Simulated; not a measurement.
# K3Bi3Sb2, r2SCAN: a self-consistent calculation at fixed positions

Program: an electronic-structure code (development build), plane waves with its own PAW datasets. The cell is a known structure type with other elements put in, at an estimated volume. It was generated, and needn't be a real material.

## Input

Lengths are in Å, energies in eV and positions fractional. Keys for the starting density, mixing and convergence are left out.

```yaml
crystal:
  lattice:
    - [6.602037, 0.0, 0.0]
    - [-3.301019, 5.717537, 0.0]
    - [-3.301019, 1.905846, 7.640947]
  atoms:
    - { symbol: K, position: [0.5, 0.5, 0.5] }
    - { symbol: Bi, position: [0.5, 0.0, 0.0] }
    - { symbol: Bi, position: [0.0, 0.5, 0.0] }
    - { symbol: Bi, position: [0.5, 0.5, 0.0] }
    - { symbol: Sb, position: [0.2423, 0.7577, 0.7269] }
    - { symbol: Sb, position: [0.7577, 0.2423, 0.2731] }
    - { symbol: K, position: [0.0807, 0.9193, 0.2421] }
    - { symbol: K, position: [0.9193, 0.0807, 0.7579] }
kpoints:
  mp_grid: { grid: [3, 3, 3], shift: [0.0, 0.0, 0.0] }
magnetization:
  spin_polarized: false
scf:
  occupations: { method: fermi_dirac }
  lower_state_search: "off"
hamiltonian:
  pseudopotentials: { kind: paw }
  xc: r2scan
basis:
  ecutwfc: 500
```

## Result

- Free energy: -54859.4525 eV per cell, -6857.4316 eV per atom (its zero depends on the PAW datasets)
- Energy extrapolated to zero smearing: -54859.4077 eV per cell
- Valence electrons: 102
- k-points at the start of the run: 6
- Spin: not polarised

Electrons near each atom are the smooth valence density's integral over a sphere (radii in Å: K 1.40, Bi 1.40, Sb 1.40). The spheres may overlap, only waves up to 11 Å⁻¹ are summed, and the values aren't ionic charges.

| Atom | Electrons |
|---|---|
| K 1 | 7.79 |
| Bi 2 | 12.92 |
| Bi 3 | 12.92 |
| Bi 4 | 12.92 |
| Sb 5 | 13.26 |
| Sb 6 | 13.26 |
| K 7 | 7.84 |
| K 8 | 7.84 |

Long-wave Fourier components of the smooth valence density, as its integral over the cell times exp(-iG·r), in electrons:

| h k l | d, Å | Re | Im |
|---|---|---|---|
| 0 0 1 | 7.641 | 28.9 | 0.00 |
| 1 0 0 | 5.548 | -5.41 | 0.00 |
| 1 -1 -1 | 5.548 | -5.41 | 0.00 |
| 0 1 0 | 5.548 | -5.41 | 0.00 |
| 1 0 -1 | 5.116 | -21.9 | 0.00 |
| 1 -1 0 | 5.116 | -21.9 | 0.00 |
| 0 1 1 | 5.116 | -21.9 | 0.00 |
| 1 0 1 | 4.048 | 12.0 | 0.00 |
| 1 -1 -2 | 4.048 | 12.0 | 0.00 |
| 0 1 -1 | 4.048 | 12.0 | 0.00 |
| 0 0 2 | 3.821 | 3.09 | 0.00 |
| 1 -1 1 | 3.577 | -19.5 | 0.00 |
| 0 1 2 | 3.577 | -19.5 | 0.00 |
| 1 0 -2 | 3.577 | -19.5 | 0.00 |

This state isn't known to be the ground state.
